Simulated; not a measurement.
# Tm2Se2, PBE: a self-consistent calculation at fixed positions

Program: an electronic-structure code (development build), plane waves with its own PAW datasets. The cell matches entry 1538171 of the Crystallography Open Database, at 0.981 times its volume per atom.

## Input

Lengths are in Å, energies in eV and positions fractional. Keys for the starting density, mixing and convergence are left out.

```yaml
crystal:
  lattice:
    - [0.0, 2.80189497, 2.80189497]
    - [2.80189497, 0.0, 2.80189497]
    - [5.60378995, 5.60378995, 0.0]
  atoms:
    - { symbol: Tm, position: [0.5, 0.5, 0.25], spin: 2.0 }
    - { symbol: Tm, position: [0.5, 0.5, 0.75], spin: 2.0 }
    - { symbol: Se, position: [0.0, 0.0, 0.0] }
    - { symbol: Se, position: [0.0, 0.0, 0.5] }
kpoints:
  mp_grid: { grid: [6, 6, 3], shift: [0.0, 0.0, 0.5] }
magnetization:
  spin_polarized: true
scf:
  occupations: { method: fermi_dirac }
hamiltonian:
  pseudopotentials: { kind: paw }
  xc: pbe
basis:
  ecutwfc: 420
```

## Result

- Free energy: -36768.9731 eV per cell, -9192.2433 eV per atom (its zero depends on the PAW datasets)
- Energy extrapolated to zero smearing: -36768.7673 eV per cell
- Valence electrons: 78
- k-points at the start of the run: 56 (the crystal's symmetry wasn't imposed)
- Spin: collinear
- Total spin moment of the cell: about 2.3 μB

Electrons near each atom are the smooth valence density's integral over a sphere (radii in Å: Tm 1.40, Se 1.40). The spheres may overlap, only waves up to 11 Å⁻¹ are summed, and the values aren't ionic charges. The spin moments are the program's own, from other spheres that don't overlap.

| Atom | Electrons | Spin moment, μB |
|---|---|---|
| Tm 1 | 20.97 | 1.22 |
| Tm 2 | 20.97 | 1.22 |
| Se 3 | 15.29 | 0.00 |
| Se 4 | 15.29 | 0.00 |

Long-wave Fourier components of the smooth valence density, as its integral over the cell times exp(-iG·r), in electrons:

| h k l | d, Å | Re | Im |
|---|---|---|---|
| 0 0 2 | 3.235 | -9.98 | 0.00 |
| 1 1 2 | 3.235 | -9.99 | 0.00 |
| 0 1 0 | 3.235 | -9.98 | 0.00 |
| 1 0 0 | 3.235 | -9.98 | 0.00 |
| 0 1 2 | 2.802 | 51.2 | 0.00 |
| 1 0 2 | 2.802 | 51.2 | 0.00 |
| 1 1 0 | 2.802 | 51.2 | 0.00 |
| 1 1 4 | 1.981 | 38.4 | 0.00 |
| 0 1 -2 | 1.981 | 38.4 | 0.00 |
| 1 0 -2 | 1.981 | 38.4 | 0.00 |
| 1 -1 0 | 1.981 | 38.4 | 0.00 |
| 1 2 2 | 1.981 | 38.4 | 0.00 |
| 2 1 2 | 1.981 | 38.4 | 0.00 |
| 0 1 4 | 1.690 | -6.44 | 0.00 |

This state isn't known to be the ground state. An open f shell has many self-consistent states, and a run often ends in a higher one.
